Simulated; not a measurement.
# CsCdBr3, PBE: a self-consistent calculation at fixed positions

Program: an electronic-structure code (development build), plane waves with its own PAW datasets. The cell is a known structure type with other elements put in, at an estimated volume. It was generated, and needn't be a real material.

## Input

Lengths are in Å, energies in eV and positions fractional. Keys for the starting density, mixing and convergence are left out.

```yaml
crystal:
  lattice:
    - [5.367113, 0.0, 0.0]
    - [0.0, 5.367113, 0.0]
    - [0.0, 0.0, 5.367113]
  atoms:
    - { symbol: Cs, position: [0.0, 0.0, 0.0] }
    - { symbol: Cd, position: [0.5, 0.5, 0.5] }
    - { symbol: Br, position: [0.0, 0.5, 0.5] }
    - { symbol: Br, position: [0.5, 0.0, 0.5] }
    - { symbol: Br, position: [0.5, 0.5, 0.0] }
kpoints:
  mp_grid: { grid: [4, 4, 4], shift: [0.5, 0.5, 0.5] }
magnetization:
  spin_polarized: false
scf:
  occupations: { method: fermi_dirac, width: 0.0473 }
  lower_state_search: "off"
hamiltonian:
  pseudopotentials: { kind: paw }
  xc: pbe
basis:
  ecutwfc: 420
```

## Result

- Free energy: -22280.7531 eV per cell, -4456.1506 eV per atom (its zero depends on the PAW datasets)
- Energy extrapolated to zero smearing: -22280.7531 eV per cell
- Valence electrons: 50
- k-points at the start of the run: 4
- Spin: not polarised

Electrons near each atom are the smooth valence density's integral over a sphere (radii in Å: Cs 1.40, Cd 1.40, Br 1.40). The spheres may overlap, only waves up to 11 Å⁻¹ are summed, and the values aren't ionic charges.

| Atom | Electrons |
|---|---|
| Cs 1 | 6.69 |
| Cd 2 | 18.69 |
| Br 3 | 6.14 |
| Br 4 | 6.14 |
| Br 5 | 6.14 |

Long-wave Fourier components of the smooth valence density, as the integral over the cell of the density times exp(-iG·r), in electrons:

| h k l | d, Å | Re | Im |
|---|---|---|---|
| 0 0 1 | 5.367 | -16.5 | 0.00 |
| 0 1 0 | 5.367 | -16.5 | 0.00 |
| 1 0 0 | 5.367 | -16.5 | 0.00 |
| 0 1 1 | 3.795 | 15.5 | 0.00 |
| 0 1 -1 | 3.795 | 15.5 | 0.00 |
| 1 0 1 | 3.795 | 15.5 | 0.00 |
| 1 0 -1 | 3.795 | 15.5 | 0.00 |
| 1 1 0 | 3.795 | 15.5 | 0.00 |
| 1 -1 0 | 3.795 | 15.5 | 0.00 |
| 1 1 1 | 3.099 | -1.35 | 0.00 |
| 1 1 -1 | 3.099 | -1.35 | 0.00 |
| 1 -1 1 | 3.099 | -1.35 | 0.00 |
| 1 -1 -1 | 3.099 | -1.35 | 0.00 |
| 0 0 2 | 2.684 | 21.5 | 0.00 |

This state isn't known to be the ground state.
